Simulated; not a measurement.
# TmSi2Pd2, r2SCAN: a self-consistent calculation at fixed positions

Program: an electronic-structure code (development build), plane waves with its own PAW datasets. The cell is a crystal's, with a point defect. It was generated, and needn't be a real material.

## Input

Lengths are in Å, energies in eV and positions fractional. Keys for the starting density, mixing and convergence are left out.

```yaml
crystal:
  lattice:
    - [0.014581, 4.092694, 0.005749]
    - [4.091145, 0.014581, 0.007657]
    - [2.043631, 2.046705, -4.903514]
  atoms:
    - { symbol: Tm, position: [0.00041, 0.00106, 0.01702] }
    - { symbol: Si, position: [0.735631, 0.23501, 0.507421] }
    - { symbol: Pd, position: [0.260368, 0.776505, 0.479378] }
    - { symbol: Si, position: [0.358298, 0.399155, 0.251125] }
    - { symbol: Pd, position: [0.631253, 0.62241, 0.737321] }
kpoints:
  mp_grid: { grid: [5, 5, 4], shift: [0.0, 0.0, 0.5] }
magnetization:
  spin_polarized: false
scf:
  occupations: { method: fermi_dirac }
  lower_state_search: standard
hamiltonian:
  pseudopotentials: { kind: paw }
  xc: r2scan
basis:
  ecutwfc: 500
```

## Result

- Free energy: -28174.2741 eV per cell, -5634.8548 eV per atom (its zero depends on the PAW datasets)
- Energy extrapolated to zero smearing: -28174.1071 eV per cell
- Valence electrons: 67
- k-points at the start of the run: 50
- Spin: not polarised

Electrons near each atom are the smooth valence density's integral over a sphere (radii in Å: Tm 1.40, Si 1.40, Pd 1.40). The spheres may overlap, only waves up to 11 Å⁻¹ are summed, and the values aren't ionic charges.

| Atom | Electrons |
|---|---|
| Tm 1 | 20.86 |
| Si 2 | 3.79 |
| Pd 3 | 17.85 |
| Si 4 | 3.85 |
| Pd 5 | 17.88 |

Long-wave Fourier components of the smooth valence density, as its integral over the cell times exp(-iG·r), in electrons:

| h k l | d, Å | Re | Im |
|---|---|---|---|
| 0 0 1 | 4.910 | 0.60 | 8.66 |
| 0 1 0 | 3.781 | 8.90 | 19.9 |
| 1 0 0 | 3.781 | 6.26 | -3.23 |
| 1 0 1 | 3.774 | 6.15 | 0.94 |
| 0 1 1 | 3.772 | 7.32 | -22.8 |
| 1 1 1 | 2.904 | 15.4 | -0.18 |
| 1 -1 0 | 2.883 | 15.4 | -1.46 |
| 0 1 -1 | 2.561 | 19.1 | -1.44 |
| 1 0 -1 | 2.560 | 24.7 | 16.7 |
| 1 0 2 | 2.553 | 24.2 | -18.2 |
| 0 1 2 | 2.551 | 21.7 | 0.90 |
| 1 1 0 | 2.505 | 24.0 | -11.7 |
| 1 1 2 | 2.494 | 22.6 | 6.46 |
| 1 -1 1 | 2.487 | 23.8 | 10.1 |

This state isn't known to be the ground state.
